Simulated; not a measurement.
# As8Pr4Ag4, PBE: a self-consistent calculation at fixed positions

Program: an electronic-structure code (development build), plane waves with its own PAW datasets. The cell is disordered. It was generated, and needn't be a real material.

## Input

Lengths are in Å, energies in eV and positions fractional. Keys for the starting density, mixing and convergence are left out.

```yaml
crystal:
  lattice:
    - [7.611164, -1.691371, -1.16717]
    - [0.446872, 6.744694, 0.271427]
    - [-1.415193, 0.321977, 7.46901]
  atoms:
    - { symbol: As, position: [0.371237, 0.869483, 0.531398] }
    - { symbol: As, position: [0.174509, 0.831557, 0.999017] }
    - { symbol: As, position: [0.657098, 0.308837, 0.047877] }
    - { symbol: As, position: [0.09992, 0.684919, 0.601836] }
    - { symbol: Pr, position: [0.638511, 0.66117, 0.233316] }
    - { symbol: Pr, position: [0.098665, 0.478987, 0.234422] }
    - { symbol: Pr, position: [0.529299, 0.30684, 0.556376] }
    - { symbol: Pr, position: [0.883333, 0.090128, 0.914889] }
    - { symbol: Ag, position: [0.929772, 0.318662, 0.548835] }
    - { symbol: Ag, position: [0.191986, 0.06334, 0.696974] }
    - { symbol: Ag, position: [0.312119, 0.479094, 0.877802] }
    - { symbol: Ag, position: [0.877729, 0.591284, 0.807247] }
    - { symbol: As, position: [0.585265, 0.733166, 0.821486] }
    - { symbol: As, position: [0.473352, 0.981606, 0.979887] }
    - { symbol: As, position: [0.043733, 0.911649, 0.32007] }
    - { symbol: As, position: [0.824074, 0.931409, 0.543838] }
kpoints:
  mp_grid: { grid: [3, 3, 3], shift: [0.0, 0.5, 0.0] }
magnetization:
  spin_polarized: false
scf:
  occupations: { method: fermi_dirac }
  lower_state_search: "off"
hamiltonian:
  pseudopotentials: { kind: paw }
  xc: pbe
basis:
  ecutwfc: 420
```

## Result

- Free energy: -96948.8503 eV per cell, -6059.3031 eV per atom (its zero depends on the PAW datasets)
- Energy extrapolated to zero smearing: -96947.8799 eV per cell
- Valence electrons: 248
- k-points at the start of the run: 14
- Spin: not polarised

Electrons near each atom are the smooth valence density's integral over a sphere (radii in Å: As 1.40, Pr 1.40, Ag 1.40). The spheres may overlap, only waves up to 11 Å⁻¹ are summed, and the values aren't ionic charges.

| Atom | Electrons |
|---|---|
| As 1 | 14.11 |
| As 2 | 14.10 |
| As 3 | 14.07 |
| As 4 | 14.21 |
| Pr 5 | 10.46 |
| Pr 6 | 10.41 |
| Pr 7 | 10.39 |
| Pr 8 | 10.48 |
| Ag 9 | 18.15 |
| Ag 10 | 18.22 |
| Ag 11 | 18.02 |
| Ag 12 | 18.14 |
| As 13 | 14.16 |
| As 14 | 14.19 |
| As 15 | 14.06 |
| As 16 | 14.04 |

Long-wave Fourier components of the smooth valence density, as its integral over the cell times exp(-iG·r), in electrons:

| h k l | d, Å | Re | Im |
|---|---|---|---|
| 1 0 0 | 7.356 | 21.7 | -7.00 |
| 0 0 1 | 7.171 | 0.72 | 50.5 |
| 0 1 0 | 6.681 | 7.84 | 26.3 |
| 1 0 -1 | 6.263 | -39.0 | 0.01 |
| 1 -1 0 | 5.335 | -15.2 | -15.0 |
| 0 1 1 | 4.934 | -16.5 | 1.03 |
| 1 -1 -1 | 4.916 | -1.68 | -2.05 |
| 0 1 -1 | 4.844 | -9.27 | 3.75 |
| 1 1 0 | 4.631 | 14.2 | -11.7 |
| 1 0 1 | 4.456 | -22.1 | 1.30 |
| 1 1 -1 | 4.287 | -9.44 | 21.4 |
| 1 -1 1 | 3.841 | -2.10 | -0.08 |
| 2 0 -1 | 3.821 | 14.2 | -2.93 |
| 1 0 -2 | 3.742 | -15.9 | 9.92 |

This state isn't known to be the ground state.
